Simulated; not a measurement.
# C4O4, r2SCAN: a self-consistent calculation at fixed positions

Program: an electronic-structure code (development build), plane waves with its own PAW datasets. The cell is strained, with displaced atoms. It was generated, and needn't be a real material.

## Input

Lengths are in Å, energies in eV and positions fractional. Keys for the starting density, mixing and convergence are left out.

```yaml
crystal:
  lattice:
    - [5.68142237, 0.00109184, -0.01329639]
    - [0.00109184, 5.68978293, -0.00260827]
    - [-0.01329639, -0.00260827, 5.71316853]
  atoms:
    - { symbol: C, position: [0.96702871, 0.97226392, 0.95599796] }
    - { symbol: C, position: [0.53624985, 0.06341901, 0.47594845] }
    - { symbol: C, position: [0.47351799, 0.52555659, 0.0304916] }
    - { symbol: C, position: [0.04604757, 0.48868098, 0.5558765] }
    - { symbol: O, position: [0.06838676, 0.0695534, 0.05082869] }
    - { symbol: O, position: [0.41808774, 0.92657031, 0.53767458] }
    - { symbol: O, position: [0.56087549, 0.4213774, 0.93337185] }
    - { symbol: O, position: [0.95132202, 0.57502915, 0.43140208] }
kpoints:
  mp_grid: { grid: [3, 3, 3], shift: [0.0, 0.0, 0.0] }
magnetization:
  spin_polarized: false
scf:
  occupations: { method: fermi_dirac }
  lower_state_search: "off"
hamiltonian:
  pseudopotentials: { kind: paw }
  xc: r2scan
basis:
  ecutwfc: 500
```

## Result

- Free energy: -3267.1474 eV per cell, -408.3934 eV per atom (its zero depends on the PAW datasets)
- Energy extrapolated to zero smearing: -3267.1474 eV per cell
- Valence electrons: 40
- k-points at the start of the run: 14
- Spin: not polarised

Electrons near each atom are the smooth valence density's integral over a sphere (radii in Å: C 1.06, O 0.95). The spheres may overlap, only waves up to 11 Å⁻¹ are summed, and the values aren't ionic charges.

| Atom | Electrons |
|---|---|
| C 1 | 5.78 |
| C 2 | 4.98 |
| C 3 | 5.85 |
| C 4 | 5.43 |
| O 5 | 6.38 |
| O 6 | 6.10 |
| O 7 | 6.41 |
| O 8 | 6.26 |

Long-wave Fourier components of the smooth valence density, as its integral over the cell times exp(-iG·r), in electrons:

| h k l | d, Å | Re | Im |
|---|---|---|---|
| 0 0 1 | 5.713 | -0.01 | 0.46 |
| 0 1 0 | 5.690 | -0.17 | -0.35 |
| 1 0 0 | 5.681 | 0.28 | -1.35 |
| 1 0 -1 | 4.038 | 0.18 | 4.45 |
| 0 1 -1 | 4.033 | -0.61 | -5.69 |
| 0 1 1 | 4.030 | 0.62 | -6.32 |
| 1 1 0 | 4.021 | 1.00 | -3.05 |
| 1 -1 0 | 4.019 | -0.23 | -5.83 |
| 1 0 1 | 4.019 | -0.03 | -2.54 |
| 1 1 -1 | 3.294 | 22.5 | -2.53 |
| 1 -1 -1 | 3.292 | 23.5 | 0.58 |
| 1 -1 1 | 3.283 | 23.3 | 0.38 |
| 1 1 1 | 3.282 | 21.7 | 0.86 |
| 0 0 2 | 2.857 | 19.8 | 1.47 |

This state isn't known to be the ground state.
